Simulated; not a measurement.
# Fe2Br4, PBE: a self-consistent calculation at fixed positions

Program: an electronic-structure code (development build), plane waves with its own PAW datasets. The cell is strained, with displaced atoms. It was generated, and needn't be a real material.

## Input

Lengths are in Å, energies in eV and positions fractional. Keys for the starting density, mixing and convergence are left out.

```yaml
crystal:
  lattice:
    - [5.540573, 3.118854, 0.013578]
    - [-1.867406, 3.154446, 0.011354]
    - [3.705824, 0.004893, 6.122262]
  atoms:
    - { symbol: Fe, position: [0.977027, 0.975269, 0.005085] }
    - { symbol: Fe, position: [0.509689, 0.480999, 0.990109] }
    - { symbol: Br, position: [0.04169, 0.614631, 0.238024] }
    - { symbol: Br, position: [0.553264, 0.133325, 0.250003] }
    - { symbol: Br, position: [0.450739, 0.870034, 0.755798] }
    - { symbol: Br, position: [0.949738, 0.369973, 0.740907] }
kpoints:
  mp_grid: { grid: [3, 5, 3], shift: [0.0, 0.5, 0.5] }
magnetization:
  spin_polarized: false
scf:
  occupations: { method: fermi_dirac }
  lower_state_search: "off"
hamiltonian:
  pseudopotentials: { kind: paw }
  xc: pbe
basis:
  ecutwfc: 420
```

## Result

- Free energy: -20093.7758 eV per cell, -3348.9626 eV per atom (its zero depends on the PAW datasets)
- Energy extrapolated to zero smearing: -20093.6720 eV per cell
- Valence electrons: 60
- k-points at the start of the run: 23
- Spin: not polarised

Electrons near each atom are the smooth valence density's integral over a sphere (radii in Å: Fe 1.40, Br 1.40). The spheres may overlap, only waves up to 11 Å⁻¹ are summed, and the values aren't ionic charges.

| Atom | Electrons |
|---|---|
| Fe 1 | 15.35 |
| Fe 2 | 15.30 |
| Br 3 | 6.04 |
| Br 4 | 6.07 |
| Br 5 | 6.04 |
| Br 6 | 6.05 |

Long-wave Fourier components of the smooth valence density, as the integral over the cell of the density times exp(-iG·r), in electrons:

| h k l | d, Å | Re | Im |
|---|---|---|---|
| 0 0 1 | 6.121 | 29.4 | 0.45 |
| 1 0 1 | 5.651 | 0.17 | 1.19 |
| 1 0 0 | 5.631 | -0.02 | 3.35 |
| 0 1 0 | 3.517 | -0.35 | 0.15 |
| 0 1 -1 | 3.505 | 0.14 | 1.72 |
| 1 0 2 | 3.441 | 0.04 | -1.22 |
| 1 0 -1 | 3.427 | -0.38 | 3.55 |
| 1 -1 1 | 3.205 | 17.4 | -1.98 |
| 2 0 1 | 3.178 | 16.1 | 2.05 |
| 1 1 0 | 3.145 | 17.3 | 3.98 |
| 0 0 2 | 3.061 | 11.3 | 0.13 |
| 1 -1 0 | 2.843 | 12.9 | -2.03 |
| 1 -1 2 | 2.836 | 30.7 | -1.14 |
| 2 0 2 | 2.826 | 13.4 | 1.96 |

This state isn't known to be the ground state. Spin polarisation was switched off, and a magnetic state may lie much lower.
